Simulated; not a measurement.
# NF3, r2SCAN0: a self-consistent calculation at fixed positions

Program: an electronic-structure code (development build), plane waves with its own PAW datasets. The system is an isolated atom, molecule or cluster in a periodic box.

## Input

Lengths are in Å, energies in eV and positions fractional. Keys for the starting density, mixing and convergence are left out.

```yaml
crystal:
  lattice:
    - [12.704262, 0.0, 0.0]
    - [0.0, 12.803898, 0.0]
    - [0.0, 0.0, 11.362184]
  atoms:
    - { symbol: "N", position: [0.482112596, 0.513258117, 0.490931979] }
    - { symbol: F, position: [0.423573639, 0.579722488, 0.526394709] }
    - { symbol: F, position: [0.576426361, 0.532100997, 0.478638069] }
    - { symbol: F, position: [0.457172195, 0.420277512, 0.473605291] }
kpoints:
  mp_grid: { grid: [1, 1, 1], shift: [0, 0, 0] }
magnetization:
  spin_polarized: false
scf:
  occupations: { method: fermi_dirac }
hamiltonian:
  pseudopotentials: { kind: paw }
  xc: r2scan0
basis:
  ecutwfc: 500
```

## Result

- Free energy: -2801.0547 eV per cell, -700.2637 eV per atom (its zero depends on the PAW datasets)
- Valence electrons: 26
- k-points at the start of the run: 1
- Spin: not polarised

Electrons near each atom are the smooth valence density's integral over a sphere (radii in Å: N 1.02, F 0.96). The spheres may overlap, only waves up to 11 Å⁻¹ are summed, and the values aren't ionic charges.

| Atom | Electrons |
|---|---|
| N 1 | 7.45 |
| F 2 | 7.14 |
| F 3 | 7.09 |
| F 4 | 7.04 |

Long-wave Fourier components of the smooth valence density, as its integral over the cell times exp(-iG·r), in electrons:

| h k l | d, Å | Re | Im |
|---|---|---|---|
| 0 1 0 | 12.804 | -23.7 | 1.77 |
| 1 0 0 | 12.704 | -23.7 | -2.36 |
| 0 0 1 | 11.362 | -25.1 | -1.21 |
| 1 1 0 | 9.018 | 21.6 | 0.44 |
| 1 -1 0 | 9.018 | 21.5 | 3.10 |
| 0 1 1 | 8.498 | 22.0 | -0.55 |
| 0 1 -1 | 8.498 | 23.8 | -2.89 |
| 1 0 1 | 8.469 | 23.5 | 3.44 |
| 1 0 -1 | 8.469 | 22.3 | 1.09 |
| 1 1 1 | 7.064 | -20.6 | -1.06 |
| 1 1 -1 | 7.064 | -21.1 | 0.26 |
| 1 -1 1 | 7.064 | -22.2 | -4.58 |
| 1 -1 -1 | 7.064 | -19.4 | -1.39 |
| 0 2 0 | 6.402 | 17.5 | -3.31 |

This state isn't known to be the ground state.
